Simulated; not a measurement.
# Na4Ag4Ir4, LDA: a self-consistent calculation at fixed positions

Program: an electronic-structure code (development build), plane waves with its own PAW datasets. The cell is a known structure type with other elements put in, at an estimated volume. It was generated, and needn't be a real material.

## Input

Lengths are in Å, energies in eV and positions fractional. Keys for the starting density, mixing and convergence are left out.

```yaml
crystal:
  lattice:
    - [0.0, 0.0, 4.85810233]
    - [5.02817248, -5.02817248, 2.42905116]
    - [5.02817248, 5.02817248, -2.42905116]
  atoms:
    - { symbol: Na, position: [0.7615, 0.1615, 0.1615] }
    - { symbol: Na, position: [0.077, 0.1615, 0.8385] }
    - { symbol: Na, position: [0.7615, 0.8385, 0.8385] }
    - { symbol: Na, position: [0.4, 0.8385, 0.1615] }
    - { symbol: Ag, position: [0.0947, 0.5, 0.1894] }
    - { symbol: Ag, position: [0.4053, 0.1894, 0.5] }
    - { symbol: Ag, position: [0.4053, 0.5, 0.8106] }
    - { symbol: Ag, position: [0.0947, 0.8106, 0.5] }
    - { symbol: Ir, position: [0.2607, 0.806, 0.806] }
    - { symbol: Ir, position: [0.9333, 0.806, 0.194] }
    - { symbol: Ir, position: [0.2607, 0.194, 0.194] }
    - { symbol: Ir, position: [0.5453, 0.194, 0.806] }
kpoints:
  mp_grid: { grid: [4, 3, 3], shift: [0.5, 0.0, 0.0] }
magnetization:
  spin_polarized: false
scf:
  occupations: { method: fermi_dirac }
  lower_state_search: "off"
hamiltonian:
  pseudopotentials: { kind: paw }
  xc: lda
basis:
  ecutwfc: 420
```

## Result

- Free energy: -82326.1382 eV per cell, -6860.5115 eV per atom (its zero depends on the PAW datasets)
- Energy extrapolated to zero smearing: -82325.9532 eV per cell
- Valence electrons: 180
- k-points at the start of the run: 12
- Spin: not polarised

Electrons near each atom are the smooth valence density's integral over a sphere (radii in Å: Na 1.40, Ag 1.40, Ir 1.40). The spheres may overlap, only waves up to 11 Å⁻¹ are summed, and the values aren't ionic charges.

| Atom | Electrons |
|---|---|
| Na 1 | 8.94 |
| Na 2 | 8.94 |
| Na 3 | 8.94 |
| Na 4 | 8.94 |
| Ag 5 | 18.82 |
| Ag 6 | 18.82 |
| Ag 7 | 18.82 |
| Ag 8 | 18.82 |
| Ir 9 | 16.52 |
| Ir 10 | 16.52 |
| Ir 11 | 16.52 |
| Ir 12 | 16.52 |

Long-wave Fourier components of the smooth valence density, as its integral over the cell times exp(-iG·r), in electrons:

| h k l | d, Å | Re | Im |
|---|---|---|---|
| 0 0 1 | 7.111 | 16.8 | 0.00 |
| 0 1 0 | 7.111 | 16.8 | 0.00 |
| 0 1 -1 | 5.028 | -8.71 | 0.00 |
| 0 1 1 | 5.028 | -8.70 | 0.00 |
| 1 0 0 | 4.374 | -0.68 | -44.6 |
| 1 0 -1 | 4.374 | -0.68 | 44.6 |
| 1 1 0 | 4.374 | -0.68 | 44.6 |
| 1 1 -1 | 4.374 | -0.68 | -44.6 |
| 0 0 2 | 3.555 | -40.0 | 0.00 |
| 0 2 0 | 3.555 | -40.0 | 0.00 |
| 1 0 1 | 3.300 | 0.71 | -21.9 |
| 1 1 -2 | 3.300 | 0.71 | -21.9 |
| 1 0 -2 | 3.300 | 0.71 | 21.9 |
| 1 2 -1 | 3.300 | 0.71 | -21.9 |

This state isn't known to be the ground state.
